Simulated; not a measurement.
# Sr3Cd2Sb4, a composed functional: a self-consistent calculation at fixed positions

Program: an electronic-structure code (development build), plane waves with its own PAW datasets. The cell is a known structure type with other elements put in, then strained and with its atoms displaced. It was generated, and needn't be a real material.

## Input

Lengths are in Å, energies in eV and positions fractional. Keys for the starting density, mixing and convergence are left out.

```yaml
crystal:
  lattice:
    - [-0.013287, 4.75787, 0.000927]
    - [8.495362, -2.403277, -0.003249]
    - [2.767477, -0.009284, -6.731146]
  atoms:
    - { symbol: Sr, position: [0.159448, 0.284577, 0.399329] }
    - { symbol: Sr, position: [0.894533, 0.712604, 0.586653] }
    - { symbol: Sr, position: [0.981201, 0.965896, 0.992371] }
    - { symbol: Cd, position: [0.324672, 0.672315, 0.959464] }
    - { symbol: Cd, position: [0.651291, 0.345632, 0.006179] }
    - { symbol: Sb, position: [0.215586, 0.422729, 0.82232] }
    - { symbol: Sb, position: [0.770776, 0.574947, 0.197511] }
    - { symbol: Sb, position: [0.489769, 0.002128, 0.679844] }
    - { symbol: Sb, position: [0.511422, 0.003, 0.300387] }
kpoints:
  mp_grid: { grid: [2, 1, 2], shift: [0, 0, 0] }
magnetization:
  spin_polarized: false
scf:
  occupations: { method: fermi_dirac }
hamiltonian:
  pseudopotentials: { kind: paw }
  xc:
    exchange: pbe
    correlation: pbe
    exx: [{ coeff: 0.227, omega: 1.137 }, { coeff: 0.044 }]
basis:
  ecutwfc: 420
```

## Result

The hybrid ran on the mesh above. Its free energy and density were then corrected to a 4×3×3 mesh, by adding the change that a PBE run showed between the two meshes.

- Free energy: -53109.4902 eV per cell, -5901.0545 eV per atom (its zero depends on the PAW datasets)
- Valence electrons: 130
- k-points at the start of the run: 4
- Spin: not polarised

Electrons near each atom are the smooth valence density's integral over a sphere (radii in Å: Sr 1.40, Cd 1.40, Sb 1.40). The spheres may overlap, only waves up to 11 Å⁻¹ are summed, and the values aren't ionic charges.

| Atom | Electrons |
|---|---|
| Sr 1 | 8.01 |
| Sr 2 | 8.01 |
| Sr 3 | 8.08 |
| Cd 4 | 18.91 |
| Cd 5 | 18.92 |
| Sb 6 | 13.33 |
| Sb 7 | 13.28 |
| Sb 8 | 13.25 |
| Sb 9 | 13.20 |

Long-wave Fourier components of the smooth valence density, as its integral over the cell times exp(-iG·r), in electrons:

| h k l | d, Å | Re | Im |
|---|---|---|---|
| 0 1 0 | 7.850 | -11.7 | 2.29 |
| 0 0 1 | 6.730 | 30.8 | 2.39 |
| 0 1 1 | 6.469 | -28.4 | 0.02 |
| 1 -1 0 | 4.560 | -17.2 | -4.07 |
| 1 0 0 | 4.547 | -20.7 | -1.78 |
| 0 1 -1 | 4.356 | -22.4 | 2.28 |
| 0 2 1 | 4.146 | -12.8 | 4.06 |
| 1 -1 -1 | 3.986 | 13.1 | 3.21 |
| 1 0 1 | 3.976 | 13.1 | 0.43 |
| 0 2 0 | 3.925 | 14.3 | 3.43 |
| 0 1 2 | 3.634 | -3.20 | -4.83 |
| 1 -1 1 | 3.594 | -18.7 | -3.39 |
| 1 0 -1 | 3.589 | -26.1 | -0.84 |
| 1 -2 0 | 3.529 | -9.89 | 4.77 |

This state isn't known to be the ground state.
